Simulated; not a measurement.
# Ru4Se8N, r2SCAN: a self-consistent calculation at fixed positions

Program: an electronic-structure code (development build), plane waves with its own PAW datasets. The cell is a crystal's, with a point defect. It was generated, and needn't be a real material.

## Input

Lengths are in Å, energies in eV and positions fractional. Keys for the starting density, mixing and convergence are left out.

```yaml
crystal:
  lattice:
    - [6.053963, -0.002332, -0.020505]
    - [-0.002332, 6.021486, 0.023333]
    - [-0.020505, 0.023333, 6.008519]
  atoms:
    - { symbol: Ru, position: [0.032213, 0.986184, 0.00479] }
    - { symbol: Ru, position: [0.529391, 0.996998, 0.492165] }
    - { symbol: Ru, position: [0.500501, 0.505528, 0.011151] }
    - { symbol: Ru, position: [0.01577, 0.504669, 0.48107] }
    - { symbol: Se, position: [0.380579, 0.369601, 0.342146] }
    - { symbol: Se, position: [0.109211, 0.604931, 0.847568] }
    - { symbol: Se, position: [0.862107, 0.1085, 0.616507] }
    - { symbol: Se, position: [0.613558, 0.890801, 0.089873] }
    - { symbol: Se, position: [0.618365, 0.649075, 0.599422] }
    - { symbol: Se, position: [0.887799, 0.380479, 0.129711] }
    - { symbol: Se, position: [0.139544, 0.852954, 0.367931] }
    - { symbol: Se, position: [0.351595, 0.112302, 0.898207] }
    - { symbol: "N", position: [0.191768, 0.197927, 0.575409] }
kpoints:
  mp_grid: { grid: [3, 3, 3], shift: [0.5, 0.0, 0.5] }
magnetization:
  spin_polarized: false
scf:
  occupations: { method: fermi_dirac }
  lower_state_search: "off"
hamiltonian:
  pseudopotentials: { kind: paw }
  xc: r2scan
total_charge: -1
basis:
  ecutwfc: 500
```

## Result

- Free energy: -67755.4771 eV per cell, -5211.9598 eV per atom (its zero depends on the PAW datasets)
- Energy extrapolated to zero smearing: -67755.3955 eV per cell
- Valence electrons: 198
- k-points at the start of the run: 14
- Spin: not polarised

Electrons near each atom are the smooth valence density's integral over a sphere (radii in Å: Ru 1.40, Se 1.40, N 1.02). The spheres may overlap, only waves up to 11 Å⁻¹ are summed, and the values aren't ionic charges.

| Atom | Electrons |
|---|---|
| Ru 1 | 15.53 |
| Ru 2 | 15.57 |
| Ru 3 | 15.39 |
| Ru 4 | 15.58 |
| Se 5 | 15.48 |
| Se 6 | 15.29 |
| Se 7 | 15.41 |
| Se 8 | 15.31 |
| Se 9 | 15.29 |
| Se 10 | 15.25 |
| Se 11 | 15.37 |
| Se 12 | 15.54 |
| N 13 | 4.79 |

Long-wave Fourier components of the smooth valence density, as its integral over the cell times exp(-iG·r), in electrons:

| h k l | d, Å | Re | Im |
|---|---|---|---|
| 1 0 0 | 6.054 | 1.51 | -7.83 |
| 0 1 0 | 6.021 | 3.09 | 0.46 |
| 0 0 1 | 6.008 | -2.04 | -4.13 |
| 1 0 -1 | 4.279 | -1.16 | -6.98 |
| 1 -1 0 | 4.271 | -0.37 | 3.11 |
| 0 1 1 | 4.270 | -1.50 | 3.63 |
| 1 1 0 | 4.268 | -8.50 | -0.64 |
| 1 0 1 | 4.250 | -3.70 | 0.57 |
| 0 1 -1 | 4.237 | 3.53 | -6.00 |
| 1 -1 -1 | 3.498 | 14.3 | -9.35 |
| 1 1 1 | 3.480 | 9.27 | -9.03 |
| 1 1 -1 | 3.478 | 7.76 | -0.97 |
| 1 -1 1 | 3.464 | 4.40 | -5.33 |
| 2 0 0 | 3.027 | 35.1 | -12.0 |

This state isn't known to be the ground state.
